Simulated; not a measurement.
# Ba15O16, PBE +U: a self-consistent calculation at fixed positions

Program: an electronic-structure code (development build), plane waves with its own PAW datasets. The cell is a crystal's, with a point defect. It was generated, and needn't be a real material.

## Input

Lengths are in Å, energies in eV and positions fractional. Keys for the starting density, mixing and convergence are left out.

```yaml
crystal:
  lattice:
    - [-5.49789151, 5.49789151, 5.49789151]
    - [5.49789151, -5.49789151, 5.49789151]
    - [5.49789151, 5.49789151, -5.49789151]
  atoms:
    - { symbol: Ba, position: [0.0, 0.25, 0.75] }
    - { symbol: Ba, position: [0.0, 0.509687105, 0.509687105] }
    - { symbol: Ba, position: [0.0, 0.75, 0.25] }
    - { symbol: Ba, position: [0.25, 0.0, 0.75] }
    - { symbol: Ba, position: [0.259678136, 0.249583246, 0.509261382] }
    - { symbol: Ba, position: [0.259678136, 0.509261382, 0.249583246] }
    - { symbol: Ba, position: [0.25, 0.75, 0.0] }
    - { symbol: Ba, position: [0.5, 0.0, 0.5] }
    - { symbol: Ba, position: [0.5, 0.25, 0.25] }
    - { symbol: Ba, position: [0.5, 0.5, 0.0] }
    - { symbol: Ba, position: [0.5, 0.75, 0.75] }
    - { symbol: Ba, position: [0.740321864, 0.989905109, 0.249583246] }
    - { symbol: Ba, position: [0.740321864, 0.249583246, 0.989905109] }
    - { symbol: Ba, position: [0.75, 0.5, 0.75] }
    - { symbol: Ba, position: [0.75, 0.75, 0.5] }
    - { symbol: O, position: [0.5, 0.5, 0.5] }
    - { symbol: O, position: [0.5, 0.75, 0.25] }
    - { symbol: O, position: [0.5, 0.0, 0.0] }
    - { symbol: O, position: [0.5, 0.25, 0.75] }
    - { symbol: O, position: [0.75, 0.5, 0.25] }
    - { symbol: O, position: [0.739234644, 0.739234644, 0.0] }
    - { symbol: O, position: [0.739234644, 0.0, 0.739234644] }
    - { symbol: O, position: [0.75, 0.25, 0.5] }
    - { symbol: O, position: [0.0, 0.5, 0.0] }
    - { symbol: O, position: [0.0, 0.739234644, 0.739234644] }
    - { symbol: O, position: [0.0, 0.0, 0.5] }
    - { symbol: O, position: [0.0, 0.260765356, 0.260765356], spin: 1.0 }
    - { symbol: O, position: [0.25, 0.5, 0.75] }
    - { symbol: O, position: [0.25, 0.75, 0.5] }
    - { symbol: O, position: [0.260765356, 0.0, 0.260765356] }
    - { symbol: O, position: [0.260765356, 0.260765356, 0.0] }
kpoints:
  mp_grid: { grid: [3, 3, 3], shift: [0.0, 0.0, 0.0] }
magnetization:
  spin_polarized: true
scf:
  occupations: { method: fermi_dirac }
hamiltonian:
  pseudopotentials: { kind: paw }
  xc: pbe
  hubbard:
    projectors: all-electron-ortho-atomic
    sites: [{ species: O, l: p, u_eff: 5.69 }]
basis:
  ecutwfc: 420
total_charge: -1
```

## Result

- Free energy: -98327.1609 eV per cell, -3171.8439 eV per atom (its zero depends on the PAW datasets)
- Energy extrapolated to zero smearing: -98327.1609 eV per cell
- Valence electrons: 247
- k-points at the start of the run: 6
- Spin: collinear

Electrons near each atom are the smooth valence density's integral over a sphere (radii in Å: Ba 1.40, O 0.95). The spheres may overlap, only waves up to 11 Å⁻¹ are summed, and the values aren't ionic charges. The spin moments are the program's own, from other spheres that don't overlap.

| Atom | Electrons | Spin moment, μB |
|---|---|---|
| Ba 1 | 7.42 | 0.00 |
| Ba 2 | 7.44 | 0.02 |
| Ba 3 | 7.42 | 0.00 |
| Ba 4 | 7.41 | 0.00 |
| Ba 5 | 7.42 | 0.00 |
| Ba 6 | 7.42 | 0.00 |
| Ba 7 | 7.41 | 0.00 |
| Ba 8 | 7.46 | 0.00 |
| Ba 9 | 7.42 | 0.00 |
| Ba 10 | 7.46 | 0.00 |
| Ba 11 | 7.42 | 0.00 |
| Ba 12 | 7.42 | 0.00 |
| Ba 13 | 7.42 | 0.00 |
| Ba 14 | 7.41 | 0.00 |
| Ba 15 | 7.41 | 0.00 |
| O 16 | 5.68 | 0.00 |
| O 17 | 5.70 | 0.00 |
| O 18 | 5.68 | 0.00 |
| O 19 | 5.70 | 0.00 |
| O 20 | 5.68 | 0.00 |
| O 21 | 5.66 | 0.00 |
| O 22 | 5.66 | 0.00 |
| O 23 | 5.68 | 0.00 |
| O 24 | 5.68 | 0.00 |
| O 25 | 5.66 | 0.03 |
| O 26 | 5.68 | 0.00 |
| O 27 | 5.43 | 0.90 |
| O 28 | 5.68 | 0.00 |
| O 29 | 5.68 | 0.00 |
| O 30 | 5.66 | 0.00 |
| O 31 | 5.66 | 0.00 |

Long-wave Fourier components of the smooth valence density, as its integral over the cell times exp(-iG·r), in electrons:

| h k l | d, Å | Re | Im |
|---|---|---|---|
| 0 0 1 | 7.775 | -9.59 | 1.75 |
| 0 1 0 | 7.775 | -9.59 | 1.75 |
| 0 1 -1 | 7.775 | -11.9 | 0.00 |
| 1 0 0 | 7.775 | -11.9 | 0.00 |
| 1 0 -1 | 7.775 | -9.59 | -1.75 |
| 1 -1 0 | 7.775 | -9.59 | -1.75 |
| 1 1 -1 | 5.498 | -6.87 | 0.00 |
| 1 -1 1 | 5.498 | -6.87 | 0.00 |
| 1 -1 -1 | 5.498 | -6.13 | 0.97 |
| 0 1 1 | 4.489 | -5.65 | -0.70 |
| 0 1 -2 | 4.489 | -7.29 | -1.31 |
| 0 2 -1 | 4.489 | -7.29 | 1.31 |
| 1 0 1 | 4.489 | -7.29 | 1.31 |
| 1 0 -2 | 4.489 | -5.65 | 0.70 |

This state isn't known to be the ground state.
